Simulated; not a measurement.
# SbNaBr6, PBE: a self-consistent calculation at fixed positions

Program: an electronic-structure code (development build), plane waves with its own PAW datasets. The cell is a known structure type with other elements put in, at an estimated volume. It was generated, and needn't be a real material.

## Input

Lengths are in Å, energies in eV and positions fractional. Keys for the starting density, mixing and convergence are left out.

```yaml
crystal:
  lattice:
    - [0.0, 5.164671, 5.164671]
    - [5.164671, 0.0, 5.164671]
    - [5.164671, 5.164671, 0.0]
  atoms:
    - { symbol: Sb, position: [0.0, 0.0, 0.0] }
    - { symbol: Na, position: [0.5, 0.5, 0.5] }
    - { symbol: Br, position: [0.774, 0.226, 0.226] }
    - { symbol: Br, position: [0.226, 0.774, 0.226] }
    - { symbol: Br, position: [0.226, 0.774, 0.774] }
    - { symbol: Br, position: [0.774, 0.226, 0.774] }
    - { symbol: Br, position: [0.226, 0.226, 0.774] }
    - { symbol: Br, position: [0.774, 0.774, 0.226] }
kpoints:
  mp_grid: { grid: [3, 3, 3], shift: [0.0, 0.0, 0.0] }
magnetization:
  spin_polarized: false
scf:
  occupations: { method: fermi_dirac }
  lower_state_search: "off"
hamiltonian:
  pseudopotentials: { kind: paw }
  xc: pbe
basis:
  ecutwfc: 420
```

## Result

- Free energy: -24671.4701 eV per cell, -3083.9338 eV per atom (its zero depends on the PAW datasets)
- Energy extrapolated to zero smearing: -24671.4689 eV per cell
- Valence electrons: 66
- k-points at the start of the run: 4
- Spin: not polarised

Electrons near each atom are the smooth valence density's integral over a sphere (radii in Å: Sb 1.40, Na 1.40, Br 1.40). The spheres may overlap, only waves up to 11 Å⁻¹ are summed, and the values aren't ionic charges.

| Atom | Electrons |
|---|---|
| Sb 1 | 13.86 |
| Na 2 | 8.26 |
| Br 3 | 6.27 |
| Br 4 | 6.27 |
| Br 5 | 6.27 |
| Br 6 | 6.27 |
| Br 7 | 6.27 |
| Br 8 | 6.27 |

Long-wave Fourier components of the smooth valence density, as its integral over the cell times exp(-iG·r), in electrons:

| h k l | d, Å | Re | Im |
|---|---|---|---|
| 0 0 1 | 5.964 | 9.69 | 0.00 |
| 0 1 0 | 5.964 | 9.69 | 0.00 |
| 1 0 0 | 5.964 | 9.69 | 0.00 |
| 1 1 1 | 5.964 | 9.69 | 0.00 |
| 0 1 1 | 5.165 | 30.3 | 0.00 |
| 1 0 1 | 5.165 | 30.3 | 0.00 |
| 1 1 0 | 5.165 | 30.3 | 0.00 |
| 0 1 -1 | 3.652 | 9.98 | 0.00 |
| 1 0 -1 | 3.652 | 9.98 | 0.00 |
| 1 1 2 | 3.652 | 9.98 | 0.00 |
| 1 2 1 | 3.652 | 9.98 | 0.00 |
| 1 -1 0 | 3.652 | 9.98 | 0.00 |
| 2 1 1 | 3.652 | 9.98 | 0.00 |
| 0 1 2 | 3.114 | 1.43 | 0.00 |

This state isn't known to be the ground state.
